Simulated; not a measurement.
# Ba2Mg2Cl8, PBE: a self-consistent calculation at fixed positions

Program: an electronic-structure code (development build), plane waves with its own PAW datasets. The cell is a slab in vacuum. It was generated, and needn't be a real material.

## Input

Lengths are in Å, energies in eV and positions fractional. Keys for the starting density, mixing and convergence are left out.

```yaml
crystal:
  lattice:
    - [6.619901, 0.0, 0.0]
    - [-0.015272, 4.814009, 0.0]
    - [0.0, 0.0, 16.228691]
  atoms:
    - { symbol: Ba, position: [0.452301, 0.980524, 0.095278] }
    - { symbol: Ba, position: [0.915432, 0.465902, 0.315792] }
    - { symbol: Mg, position: [0.996994, 0.466877, 0.032588] }
    - { symbol: Mg, position: [0.461356, 0.987529, 0.368408] }
    - { symbol: Cl, position: [0.201223, 0.455665, 0.149979] }
    - { symbol: Cl, position: [0.680397, 0.928109, 0.247246] }
    - { symbol: Cl, position: [0.725364, 0.436142, 0.108242] }
    - { symbol: Cl, position: [0.196697, 0.960529, 0.288713] }
    - { symbol: Cl, position: [0.271004, 0.939807, 0.485845] }
    - { symbol: Cl, position: [0.794233, 0.908154, 0.422184] }
    - { symbol: Cl, position: [0.015458, 0.955339, 0.019347] }
    - { symbol: Cl, position: [0.462778, 0.426646, 0.392529] }
kpoints:
  mp_grid: { grid: [3, 4, 1], shift: [0.0, 0.0, 0.0] }
magnetization:
  spin_polarized: false
scf:
  occupations: { method: fermi_dirac }
  lower_state_search: "off"
hamiltonian:
  pseudopotentials: { kind: paw }
  xc: pbe
basis:
  ecutwfc: 420
```

## Result

- Free energy: -24403.1606 eV per cell, -2033.5967 eV per atom (its zero depends on the PAW datasets)
- Energy extrapolated to zero smearing: -24403.0862 eV per cell
- Valence electrons: 96
- k-points at the start of the run: 7
- Spin: not polarised

Electrons near each atom are the smooth valence density's integral over a sphere (radii in Å: Ba 1.40, Mg 1.40, Cl 1.28). The spheres may overlap, only waves up to 11 Å⁻¹ are summed, and the values aren't ionic charges.

| Atom | Electrons |
|---|---|
| Ba 1 | 7.37 |
| Ba 2 | 7.36 |
| Mg 3 | 9.28 |
| Mg 4 | 9.70 |
| Cl 5 | 6.29 |
| Cl 6 | 6.32 |
| Cl 7 | 6.34 |
| Cl 8 | 6.34 |
| Cl 9 | 6.18 |
| Cl 10 | 6.28 |
| Cl 11 | 6.28 |
| Cl 12 | 6.31 |

Long-wave Fourier components of the smooth valence density, as its integral over the cell times exp(-iG·r), in electrons:

| h k l | d, Å | Re | Im |
|---|---|---|---|
| 0 0 1 | 16.229 | 2.92 | -55.6 |
| 0 0 2 | 8.114 | 9.88 | 5.35 |
| 1 0 0 | 6.620 | 0.86 | -2.68 |
| 1 0 1 | 6.130 | 16.8 | 7.11 |
| 1 0 -1 | 6.130 | 15.0 | -2.26 |
| 0 0 3 | 5.410 | 15.7 | -26.0 |
| 1 0 2 | 5.129 | 5.27 | -10.5 |
| 1 0 -2 | 5.129 | 8.29 | 3.55 |
| 0 1 0 | 4.814 | 10.4 | 2.59 |
| 0 1 1 | 4.615 | -13.5 | -10.2 |
| 0 1 -1 | 4.615 | -15.0 | 0.30 |
| 1 0 3 | 4.189 | 9.75 | 11.4 |
| 1 0 -3 | 4.189 | 8.42 | -3.71 |
| 0 1 2 | 4.140 | -3.59 | 12.5 |

This state isn't known to be the ground state.
